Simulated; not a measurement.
# Ir4Zn2S8, r2SCAN: a self-consistent calculation at fixed positions

Program: an electronic-structure code (development build), plane waves with its own PAW datasets. The cell is a known structure type with other elements put in, at an estimated volume. It was generated, and needn't be a real material.

## Input

Lengths are in Å, energies in eV and positions fractional. Keys for the starting density, mixing and convergence are left out.

```yaml
crystal:
  lattice:
    - [0.0, 5.061185, 5.061185]
    - [5.061185, 0.0, 5.061185]
    - [5.061185, 5.061185, 0.0]
  atoms:
    - { symbol: Ir, position: [0.0, 0.0, 0.0] }
    - { symbol: Ir, position: [0.5, 0.0, 0.0] }
    - { symbol: Ir, position: [0.0, 0.0, 0.5] }
    - { symbol: Ir, position: [0.0, 0.5, 0.0] }
    - { symbol: Zn, position: [0.375, 0.375, 0.375] }
    - { symbol: Zn, position: [0.625, 0.625, 0.625] }
    - { symbol: S, position: [0.235, 0.235, 0.235] }
    - { symbol: S, position: [0.205, 0.765, 0.765] }
    - { symbol: S, position: [0.235, 0.235, 0.795] }
    - { symbol: S, position: [0.765, 0.205, 0.765] }
    - { symbol: S, position: [0.795, 0.235, 0.235] }
    - { symbol: S, position: [0.765, 0.765, 0.765] }
    - { symbol: S, position: [0.235, 0.795, 0.235] }
    - { symbol: S, position: [0.765, 0.765, 0.205] }
kpoints:
  mp_grid: { grid: [3, 3, 3], shift: [0.0, 0.0, 0.0] }
magnetization:
  spin_polarized: false
scf:
  occupations: { method: cold, width: 0.0487 }
  lower_state_search: "off"
hamiltonian:
  pseudopotentials: { kind: paw }
  xc: r2scan
basis:
  ecutwfc: 500
```

## Result

- Free energy: -61701.5643 eV per cell, -4407.2546 eV per atom (its zero depends on the PAW datasets)
- Energy extrapolated to zero smearing: -61701.5643 eV per cell
- Valence electrons: 140
- k-points at the start of the run: 4
- Spin: not polarised

Electrons near each atom are the smooth valence density's integral over a sphere (radii in Å: Ir 1.40, Zn 1.40, S 1.32). The spheres may overlap, only waves up to 11 Å⁻¹ are summed, and the values aren't ionic charges.

| Atom | Electrons |
|---|---|
| Ir 1 | 16.23 |
| Ir 2 | 16.23 |
| Ir 3 | 16.23 |
| Ir 4 | 16.23 |
| Zn 5 | 11.16 |
| Zn 6 | 11.16 |
| S 7 | 5.57 |
| S 8 | 5.57 |
| S 9 | 5.57 |
| S 10 | 5.57 |
| S 11 | 5.57 |
| S 12 | 5.57 |
| S 13 | 5.57 |
| S 14 | 5.57 |

Long-wave Fourier components of the smooth valence density, as its integral over the cell times exp(-iG·r), in electrons:

| h k l | d, Å | Re | Im |
|---|---|---|---|
| 0 0 1 | 5.844 | 19.5 | 0.00 |
| 0 1 0 | 5.844 | 19.5 | 0.00 |
| 1 0 0 | 5.844 | 19.5 | 0.00 |
| 1 1 1 | 5.844 | -19.5 | 0.00 |
| 0 1 -1 | 3.579 | 19.1 | 0.00 |
| 1 0 -1 | 3.579 | 19.1 | 0.00 |
| 1 1 2 | 3.579 | -19.1 | 0.00 |
| 1 -1 0 | 3.579 | 19.1 | 0.00 |
| 1 2 1 | 3.579 | -19.1 | 0.00 |
| 2 1 1 | 3.579 | -19.1 | 0.00 |
| 0 1 2 | 3.052 | 31.3 | 0.00 |
| 0 2 1 | 3.052 | 31.3 | 0.00 |
| 1 0 2 | 3.052 | 31.3 | 0.00 |
| 1 1 -1 | 3.052 | -31.3 | 0.00 |

This state isn't known to be the ground state.
